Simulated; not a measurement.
# Cs2H4Li, PBE with spin-orbit coupling: a self-consistent calculation at fixed positions

Program: an electronic-structure code (development build), plane waves with its own PAW datasets. The cell is a known structure type with other elements put in, at an estimated volume. It was generated, and needn't be a real material.

## Input

Lengths are in Å, energies in eV and positions fractional. Keys for the starting density, mixing and convergence are left out.

```yaml
crystal:
  lattice:
    - [0.0, 4.244936, 0.0]
    - [4.244936, 0.0, 0.0]
    - [2.122468, 2.122468, -7.245964]
  atoms:
    - { symbol: Cs, position: [0.358, 0.358, 0.284] }
    - { symbol: Cs, position: [0.642, 0.642, 0.716] }
    - { symbol: H, position: [0.5, 0.0, 0.0] }
    - { symbol: H, position: [0.0, 0.5, 0.0] }
    - { symbol: Li, position: [0.0, 0.0, 0.0] }
    - { symbol: H, position: [0.137, 0.137, 0.726] }
    - { symbol: H, position: [0.863, 0.863, 0.274] }
kpoints:
  mp_grid: { grid: [5, 5, 3], shift: [0.0, 0.0, 0.0] }
magnetization:
  noncollinear: true
  spin_orbit: true
scf:
  occupations: { method: fermi_dirac }
hamiltonian:
  pseudopotentials: { kind: paw_fr }
  xc: pbe
basis:
  ecutwfc: 420
```

## Result

- Free energy: -11617.5915 eV per cell, -1659.6559 eV per atom (its zero depends on the PAW datasets)
- Energy extrapolated to zero smearing: -11617.5411 eV per cell
- Valence electrons: 25
- k-points at the start of the run: 24
- Spin: spinor wavefunctions, with every site's spin moment under 0.01 μB

Electrons near each atom are the smooth valence density's integral over a sphere (radii in Å: Cs 1.40, H 0.66, Li 1.40). The spheres may overlap, only waves up to 11 Å⁻¹ are summed, and the values aren't ionic charges.

| Atom | Electrons |
|---|---|
| Cs 1 | 6.70 |
| Cs 2 | 6.70 |
| H 3 | 0.58 |
| H 4 | 0.58 |
| Li 5 | 2.70 |
| H 6 | 0.58 |
| H 7 | 0.58 |

Long-wave Fourier components of the smooth valence density, as its integral over the cell times exp(-iG·r), in electrons:

| h k l | d, Å | Re | Im |
|---|---|---|---|
| 0 0 1 | 7.246 | 1.38 | 0.00 |
| 0 1 0 | 4.074 | -2.60 | 0.00 |
| 0 1 1 | 4.074 | -2.60 | 0.00 |
| 1 0 0 | 4.074 | -2.60 | 0.00 |
| 1 0 1 | 4.074 | -2.60 | 0.00 |
| 0 0 2 | 3.623 | -5.50 | 0.00 |
| 0 1 2 | 3.189 | 6.57 | 0.00 |
| 0 1 -1 | 3.189 | 6.57 | 0.00 |
| 1 0 2 | 3.189 | 6.57 | 0.00 |
| 1 0 -1 | 3.189 | 6.57 | 0.00 |
| 1 1 1 | 3.002 | 7.93 | 0.00 |
| 1 -1 0 | 3.002 | 7.93 | 0.00 |
| 1 1 0 | 2.773 | -0.99 | 0.00 |
| 1 1 2 | 2.773 | -0.99 | 0.00 |

This state isn't known to be the ground state.
